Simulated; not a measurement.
# Zn7S8, PBE: a self-consistent calculation at fixed positions

Program: an electronic-structure code (development build), plane waves with its own PAW datasets. The cell is a crystal's, with a point defect. It was generated, and needn't be a real material.

## Input

Lengths are in Å, energies in eV and positions fractional. Keys for the starting density, mixing and convergence are left out.

```yaml
crystal:
  lattice:
    - [0.0, 5.46176272, 5.46176272]
    - [5.46176272, 0.0, 5.46176272]
    - [5.46176272, 5.46176272, 0.0]
  atoms:
    - { symbol: Zn, position: [0.0, 0.0, 0.5] }
    - { symbol: Zn, position: [0.0, 0.5, 0.0] }
    - { symbol: Zn, position: [0.0, 0.5, 0.5] }
    - { symbol: Zn, position: [0.5, 0.0, 0.0] }
    - { symbol: Zn, position: [0.5, 0.0, 0.5] }
    - { symbol: Zn, position: [0.5, 0.5, 0.0] }
    - { symbol: Zn, position: [0.5, 0.5, 0.5] }
    - { symbol: S, position: [0.125, 0.125, 0.125], spin: 0.25 }
    - { symbol: S, position: [0.125, 0.125, 0.625], spin: 0.25 }
    - { symbol: S, position: [0.125, 0.625, 0.125], spin: 0.25 }
    - { symbol: S, position: [0.125, 0.625, 0.625] }
    - { symbol: S, position: [0.625, 0.125, 0.125], spin: 0.25 }
    - { symbol: S, position: [0.625, 0.125, 0.625] }
    - { symbol: S, position: [0.625, 0.625, 0.125] }
    - { symbol: S, position: [0.625, 0.625, 0.625] }
kpoints:
  mp_grid: { grid: [3, 3, 3], shift: [0.0, 0.0, 0.0] }
magnetization:
  spin_polarized: true
scf:
  occupations: { method: fermi_dirac }
hamiltonian:
  pseudopotentials: { kind: paw }
  xc: pbe
basis:
  ecutwfc: 420
total_charge: -1
```

## Result

- Free energy: -30454.2341 eV per cell, -2030.2823 eV per atom (its zero depends on the PAW datasets)
- Energy extrapolated to zero smearing: -30454.1417 eV per cell
- Valence electrons: 133
- k-points at the start of the run: 4
- Spin: collinear, with every site's spin moment under 0.01 μB

Electrons near each atom are the smooth valence density's integral over a sphere (radii in Å: Zn 1.40, S 1.32). The spheres may overlap, only waves up to 11 Å⁻¹ are summed, and the values aren't ionic charges.

| Atom | Electrons |
|---|---|
| Zn 1 | 11.44 |
| Zn 2 | 11.44 |
| Zn 3 | 11.44 |
| Zn 4 | 11.44 |
| Zn 5 | 11.44 |
| Zn 6 | 11.44 |
| Zn 7 | 11.42 |
| S 8 | 5.32 |
| S 9 | 5.32 |
| S 10 | 5.32 |
| S 11 | 5.45 |
| S 12 | 5.32 |
| S 13 | 5.45 |
| S 14 | 5.45 |
| S 15 | 5.45 |

Long-wave Fourier components of the smooth valence density, as its integral over the cell times exp(-iG·r), in electrons:

| h k l | d, Å | Re | Im |
|---|---|---|---|
| 0 0 1 | 6.307 | -10.7 | -0.12 |
| 0 1 0 | 6.307 | -10.7 | -0.12 |
| 1 0 0 | 6.307 | -10.7 | -0.12 |
| 1 1 1 | 6.307 | -10.7 | 0.12 |
| 0 1 1 | 5.462 | -10.5 | 0.00 |
| 1 0 1 | 5.462 | -10.5 | 0.00 |
| 1 1 0 | 5.462 | -10.5 | 0.00 |
| 1 2 1 | 3.862 | -9.32 | 0.00 |
| 2 1 1 | 3.862 | -9.32 | 0.00 |
| 0 1 -1 | 3.862 | -9.32 | 0.00 |
| 1 0 -1 | 3.862 | -9.32 | 0.00 |
| 1 1 2 | 3.862 | -9.32 | 0.00 |
| 1 -1 0 | 3.862 | -9.32 | 0.00 |
| 0 1 2 | 3.294 | -8.75 | 0.07 |

This state isn't known to be the ground state.
